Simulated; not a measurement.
# Zn2La2, PBE: a self-consistent calculation at fixed positions

Program: an electronic-structure code (development build), plane waves with its own PAW datasets. The cell is a known structure type with other elements put in, at an estimated volume. It was generated, and needn't be a real material.

## Input

Lengths are in Å, energies in eV and positions fractional. Keys for the starting density, mixing and convergence are left out.

```yaml
crystal:
  lattice:
    - [0.0, 3.771169, 3.771169]
    - [3.771169, 0.0, 3.771169]
    - [3.771169, 3.771169, 0.0]
  atoms:
    - { symbol: Zn, position: [0.5, 0.5, 0.5] }
    - { symbol: Zn, position: [0.75, 0.75, 0.75] }
    - { symbol: La, position: [0.0, 0.0, 0.0] }
    - { symbol: La, position: [0.25, 0.25, 0.25] }
kpoints:
  mp_grid: { grid: [4, 4, 4], shift: [0.0, 0.0, 0.0] }
magnetization:
  spin_polarized: false
scf:
  occupations: { method: fermi_dirac }
  lower_state_search: "off"
hamiltonian:
  pseudopotentials: { kind: paw }
  xc: pbe
basis:
  ecutwfc: 420
```

## Result

- Free energy: -19137.9795 eV per cell, -4784.4949 eV per atom (its zero depends on the PAW datasets)
- Energy extrapolated to zero smearing: -19137.8661 eV per cell
- Valence electrons: 46
- k-points at the start of the run: 8
- Spin: not polarised

Electrons near each atom are the smooth valence density's integral over a sphere (radii in Å: Zn 1.40, La 1.40). The spheres may overlap, only waves up to 11 Å⁻¹ are summed, and the values aren't ionic charges.

| Atom | Electrons |
|---|---|
| Zn 1 | 11.03 |
| Zn 2 | 11.03 |
| La 3 | 8.35 |
| La 4 | 8.35 |

Long-wave Fourier components of the smooth valence density, as its integral over the cell times exp(-iG·r), in electrons:

| h k l | d, Å | Re | Im |
|---|---|---|---|
| 0 0 1 | 4.355 | -3.50 | 3.50 |
| 0 1 0 | 4.355 | -3.50 | 3.50 |
| 1 0 0 | 4.355 | -3.50 | 3.50 |
| 1 1 1 | 4.355 | -3.50 | -3.50 |
| 1 2 1 | 2.667 | 22.0 | 0.00 |
| 2 1 1 | 2.667 | 22.0 | 0.00 |
| 0 1 -1 | 2.667 | 22.0 | 0.00 |
| 1 0 -1 | 2.667 | 22.0 | 0.00 |
| 1 1 2 | 2.667 | 22.0 | 0.00 |
| 1 -1 0 | 2.667 | 22.0 | 0.00 |
| 0 1 2 | 2.274 | -4.82 | -4.82 |
| 0 2 1 | 2.274 | -4.82 | -4.82 |
| 1 0 2 | 2.274 | -4.82 | -4.82 |
| 1 1 -1 | 2.274 | -4.82 | 4.82 |

This state isn't known to be the ground state.
